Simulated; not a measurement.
# BAsGa2Ag2, a composed functional: a self-consistent calculation at fixed positions

Program: an electronic-structure code (development build), plane waves with its own PAW datasets. The cell is a stack of two films. It was generated, and needn't be a real material.

## Input

Lengths are in Å, energies in eV and positions fractional. Keys for the starting density, mixing and convergence are left out.

```yaml
crystal:
  lattice:
    - [3.223836, 0.044884, 0.028262]
    - [0.063475, 4.569769, 0.052206]
    - [0.060758, 0.079361, 6.95785]
  atoms:
    - { symbol: B, position: [0.217625, 0.731057, 0.136841] }
    - { symbol: As, position: [0.720209, 0.97316, 0.131562] }
    - { symbol: Ga, position: [0.765513, 0.587652, 0.479924] }
    - { symbol: Ga, position: [0.762508, 0.133745, 0.794293] }
    - { symbol: Ag, position: [0.253292, 0.170516, 0.466497] }
    - { symbol: Ag, position: [0.223674, 0.631668, 0.785149] }
kpoints:
  mp_grid: { grid: [6, 4, 3], shift: [0.5, 0.0, 0.5] }
magnetization:
  spin_polarized: false
scf:
  occupations: { method: fermi_dirac }
  lower_state_search: "off"
hamiltonian:
  pseudopotentials: { kind: paw }
  xc: { exchange: pbe, correlation: lyp }
basis:
  ecutwfc: 420
```

## Result

- Free energy: -27749.6412 eV per cell, -4624.9402 eV per atom (its zero depends on the PAW datasets)
- Energy extrapolated to zero smearing: -27749.6011 eV per cell
- Valence electrons: 82
- k-points at the start of the run: 36
- Spin: not polarised

Electrons near each atom are the smooth valence density's integral over a sphere (radii in Å: B 1.15, As 1.40, Ga 1.40, Ag 1.40). The spheres may overlap, only waves up to 11 Å⁻¹ are summed, and the values aren't ionic charges.

| Atom | Electrons |
|---|---|
| B 1 | 2.83 |
| As 2 | 14.49 |
| Ga 3 | 12.07 |
| Ga 4 | 12.06 |
| Ag 5 | 18.18 |
| Ag 6 | 18.15 |

Long-wave Fourier components of the smooth valence density, as its integral over the cell times exp(-iG·r), in electrons:

| h k l | d, Å | Re | Im |
|---|---|---|---|
| 0 0 1 | 6.956 | -10.8 | 11.3 |
| 0 1 0 | 4.568 | 6.72 | -0.45 |
| 0 1 1 | 3.858 | 6.62 | -1.58 |
| 0 1 -1 | 3.779 | 11.3 | 21.5 |
| 0 0 2 | 3.478 | 0.14 | 6.48 |
| 1 0 0 | 3.223 | 1.92 | 1.29 |
| 1 0 1 | 2.943 | 7.03 | 12.7 |
| 1 0 -1 | 2.905 | -9.07 | 5.03 |
| 0 1 2 | 2.797 | 5.29 | -17.1 |
| 0 1 -2 | 2.738 | -6.00 | 1.34 |
| 1 1 0 | 2.668 | -3.68 | 11.2 |
| 1 -1 0 | 2.600 | -2.99 | 8.07 |
| 1 1 1 | 2.514 | 7.45 | 37.3 |
| 1 1 -1 | 2.469 | 24.4 | 3.39 |

This state isn't known to be the ground state.
